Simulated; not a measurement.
# CePd3B, r2SCAN +U: a self-consistent calculation at fixed positions

Program: an electronic-structure code (development build), plane waves with its own PAW datasets. The cell is a slab in vacuum. It was generated, and needn't be a real material.

## Input

Lengths are in Å, energies in eV and positions fractional. Keys for the starting density, mixing and convergence are left out.

```yaml
crystal:
  lattice:
    - [4.163028, 0.0, 0.0]
    - [-0.001579, 4.168285, 0.0]
    - [0.0, 0.0, 19.14892057]
  atoms:
    - { symbol: Ce, position: [0.98331, 0.002494, 0.44459683] }
    - { symbol: Pd, position: [0.515547, 0.501679, 0.44388925] }
    - { symbol: Pd, position: [0.991464, 0.491458, 0.5538833] }
    - { symbol: Pd, position: [0.492452, 0.010376, 0.55611075] }
    - { symbol: B, position: [0.504832, 0.490362, 0.55202945] }
kpoints:
  mp_grid: { grid: [4, 4, 1], shift: [0.0, 0.0, 0.0] }
magnetization:
  spin_polarized: false
scf:
  occupations: { method: fermi_dirac, width: 0.0444 }
hamiltonian:
  pseudopotentials: { kind: paw }
  xc: r2scan
  hubbard:
    projectors: all-electron-ortho-atomic
    sites:
      - { species: Ce, l: f, u_eff: 4.28 }
      - { species: Pd, l: d, u_eff: 1.14 }
efield:
  axis: 3
  dipole_correction: true
basis:
  ecutwfc: 500
```

## Result

- Free energy: -27700.4958 eV per cell, -5540.0992 eV per atom (its zero depends on the PAW datasets)
- Energy extrapolated to zero smearing: -27700.4739 eV per cell
- Valence electrons: 69
- k-points at the start of the run: 10
- Spin: not polarised

Electrons near each atom are the smooth valence density's integral over a sphere (radii in Å: Ce 1.40, Pd 1.40, B 1.15). The spheres may overlap, only waves up to 11 Å⁻¹ are summed, and the values aren't ionic charges.

| Atom | Electrons |
|---|---|
| Ce 1 | 9.31 |
| Pd 2 | 17.55 |
| Pd 3 | 17.54 |
| Pd 4 | 17.52 |
| B 5 | 3.17 |

Eigenvalues of the Hubbard occupation matrices (for one spin):

- Ce 1 4f: 0.01 0.01 0.01 0.01 0.01 0.01 0.47
- Pd 2 4d: 0.90 0.93 0.94 0.94 0.94
- Pd 3 4d: 0.89 0.89 0.93 0.96 0.96
- Pd 4 4d: 0.89 0.89 0.93 0.96 0.96

Long-wave Fourier components of the smooth valence density, as its integral over the cell times exp(-iG·r), in electrons:

| h k l | d, Å | Re | Im |
|---|---|---|---|
| 0 0 1 | 19.149 | -63.9 | 2.91 |
| 0 0 2 | 9.575 | 50.0 | -5.60 |
| 0 0 3 | 6.383 | -30.6 | 7.73 |
| 0 0 4 | 4.787 | 10.1 | -8.94 |
| 0 1 0 | 4.168 | -9.44 | -1.78 |
| 1 0 0 | 4.163 | -9.39 | 2.28 |
| 0 1 1 | 4.073 | 9.48 | 3.92 |
| 0 1 -1 | 4.073 | 8.22 | -0.61 |
| 1 0 1 | 4.068 | 9.33 | -0.23 |
| 1 0 -1 | 4.068 | 8.00 | -4.00 |
| 0 0 5 | 3.830 | 7.92 | 9.00 |
| 0 1 2 | 3.822 | -8.32 | -5.48 |
| 0 1 -2 | 3.822 | -6.04 | 2.84 |
| 1 0 2 | 3.818 | -7.87 | -1.88 |

This state isn't known to be the ground state.
